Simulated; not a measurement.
# NiCr, LDA: a self-consistent calculation at fixed positions

Program: an electronic-structure code (development build), plane waves with its own PAW datasets. The cell is a known structure type with other elements put in, at an estimated volume, with no exact symmetry. It was generated, and needn't be a real material.

## Input

Lengths are in Å, energies in eV and positions fractional. Keys for the starting density, mixing and convergence are left out.

```yaml
crystal:
  lattice:
    - [3.54021468, 1.86067341, 1.84173186]
    - [1.79470111, 3.53206479, 1.85166865]
    - [1.75135787, 1.88976819, 3.63653021]
  atoms:
    - { symbol: Ni, position: [0.950094719, 0.030370818, 0.014706579], spin: 1.22, spin_axis: [0.0, 0.0, 1.0] }
    - { symbol: Cr, position: [0.503679591, 0.455490506, 0.551750894], spin: 1.84, spin_axis: [0.61327, 0.0, -0.78987] }
kpoints:
  mp_grid: { grid: [8, 9, 8], shift: [0.5, 0.5, 0.0] }
magnetization:
  noncollinear: true
  spin_orbit: false
scf:
  occupations: { method: methfessel_paxton, width: 0.0263 }
hamiltonian:
  pseudopotentials: { kind: paw }
  xc: lda
basis:
  ecutwfc: 420
```

## Result

The moments were held by a constraint that the input above leaves out: spin_locking {"lock_directions": true}.

- Free energy: -9096.1205 eV per cell, -4548.0603 eV per atom (its zero depends on the PAW datasets)
- Energy extrapolated to zero smearing: -9096.1205 eV per cell
- Valence electrons: 32
- k-points at the start of the run: 288
- Spin: spinor wavefunctions, with every site's spin moment under 0.01 μB

Electrons near each atom are the smooth valence density's integral over a sphere (radii in Å: Ni 1.38, Cr 1.40). The spheres may overlap, only waves up to 11 Å⁻¹ are summed, and the values aren't ionic charges.

| Atom | Electrons |
|---|---|
| Ni 1 | 18.16 |
| Cr 2 | 14.04 |

Long-wave Fourier components of the smooth valence density, as its integral over the cell times exp(-iG·r), in electrons:

| h k l | d, Å | Re | Im |
|---|---|---|---|
| 1 1 1 | 4.175 | 4.23 | 1.24 |
| 0 0 1 | 2.141 | 4.32 | 1.24 |
| 1 0 0 | 2.121 | 3.45 | 3.54 |
| 2 2 2 | 2.087 | 17.6 | -0.28 |
| 0 1 1 | 2.044 | 16.9 | -3.27 |
| 0 1 0 | 2.030 | 4.01 | -3.83 |
| 1 1 0 | 2.027 | 16.9 | 2.97 |
| 1 0 1 | 1.970 | 16.0 | 0.08 |
| 1 1 2 | 1.803 | 14.8 | -2.81 |
| 2 1 1 | 1.768 | 14.4 | 2.62 |
| 1 2 1 | 1.708 | 14.1 | -0.31 |
| 1 2 2 | 1.641 | 3.26 | -1.55 |
| 2 2 1 | 1.615 | 3.44 | 0.37 |
| 2 1 2 | 1.607 | 3.65 | 4.08 |
